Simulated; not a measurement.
# Ga4Cl7H4, revPBE: a self-consistent calculation at fixed positions

Program: an electronic-structure code (development build), plane waves with its own PAW datasets. The cell is a crystal's, with a point defect. It was generated, and needn't be a real material.

## Input

Lengths are in Å, energies in eV and positions fractional. Keys for the starting density, mixing and convergence are left out.

```yaml
crystal:
  lattice:
    - [6.265867, 0.042348, -0.129892]
    - [3.0922, -5.992549, -0.043469]
    - [0.820482, 0.039712, -10.065675]
  atoms:
    - { symbol: Ga, position: [0.332654, 0.738381, 0.422117] }
    - { symbol: Ga, position: [0.936044, 0.740042, 0.076584] }
    - { symbol: Ga, position: [0.663125, 0.280934, 0.570222] }
    - { symbol: Ga, position: [0.066855, 0.265913, 0.915108] }
    - { symbol: Cl, position: [0.95073, 0.784348, 0.415363] }
    - { symbol: Cl, position: [0.252011, 0.777287, 0.084346] }
    - { symbol: Cl, position: [0.031541, 0.213196, 0.579659] }
    - { symbol: Cl, position: [0.727449, 0.226779, 0.915851] }
    - { symbol: Cl, position: [0.931998, 0.6278, 0.860588] }
    - { symbol: Cl, position: [0.547852, 0.36948, 0.362121] }
    - { symbol: Cl, position: [0.075256, 0.359008, 0.13419] }
    - { symbol: H, position: [0.422616, 0.890225, 0.371228] }
    - { symbol: H, position: [0.710841, 0.884276, 0.129593] }
    - { symbol: H, position: [0.577579, 0.118675, 0.636768] }
    - { symbol: H, position: [0.308032, 0.110055, 0.865378] }
kpoints:
  mp_grid: { grid: [3, 3, 2], shift: [0.0, 0.5, 0.0] }
magnetization:
  spin_polarized: false
scf:
  occupations: { method: fermi_dirac }
  lower_state_search: "off"
hamiltonian:
  pseudopotentials: { kind: paw }
  xc: revpbe
basis:
  ecutwfc: 420
```

## Result

- Free energy: -22795.0071 eV per cell, -1519.6671 eV per atom (its zero depends on the PAW datasets)
- Energy extrapolated to zero smearing: -22794.9491 eV per cell
- Valence electrons: 105
- k-points at the start of the run: 10
- Spin: not polarised

Electrons near each atom are the smooth valence density's integral over a sphere (radii in Å: Ga 1.40, Cl 1.28, H 0.66). The spheres may overlap, only waves up to 11 Å⁻¹ are summed, and the values aren't ionic charges.

| Atom | Electrons |
|---|---|
| Ga 1 | 12.15 |
| Ga 2 | 12.49 |
| Ga 3 | 12.23 |
| Ga 4 | 12.34 |
| Cl 5 | 6.20 |
| Cl 6 | 6.29 |
| Cl 7 | 6.25 |
| Cl 8 | 6.22 |
| Cl 9 | 6.28 |
| Cl 10 | 6.27 |
| Cl 11 | 6.26 |
| H 12 | 0.72 |
| H 13 | 0.78 |
| H 14 | 0.67 |
| H 15 | 0.72 |

Long-wave Fourier components of the smooth valence density, as its integral over the cell times exp(-iG·r), in electrons:

| h k l | d, Å | Re | Im |
|---|---|---|---|
| 0 0 1 | 10.046 | 3.76 | -4.96 |
| 0 1 0 | 6.013 | -9.48 | -4.46 |
| 1 0 0 | 5.564 | 22.2 | 1.74 |
| 1 1 0 | 5.506 | 13.2 | 2.62 |
| 0 1 -1 | 5.175 | -25.7 | 1.00 |
| 0 1 1 | 5.144 | 21.9 | 4.46 |
| 1 0 1 | 5.074 | 17.9 | 2.27 |
| 0 0 2 | 5.023 | 33.0 | 6.69 |
| 1 1 1 | 5.015 | -19.7 | -4.24 |
| 1 0 -1 | 4.684 | 37.2 | -5.73 |
| 1 1 -1 | 4.661 | -35.0 | 4.03 |
| 1 0 2 | 3.916 | 15.3 | -3.86 |
| 1 1 2 | 3.883 | 19.4 | 2.96 |
| 0 1 -2 | 3.868 | 2.56 | 3.35 |

This state isn't known to be the ground state.
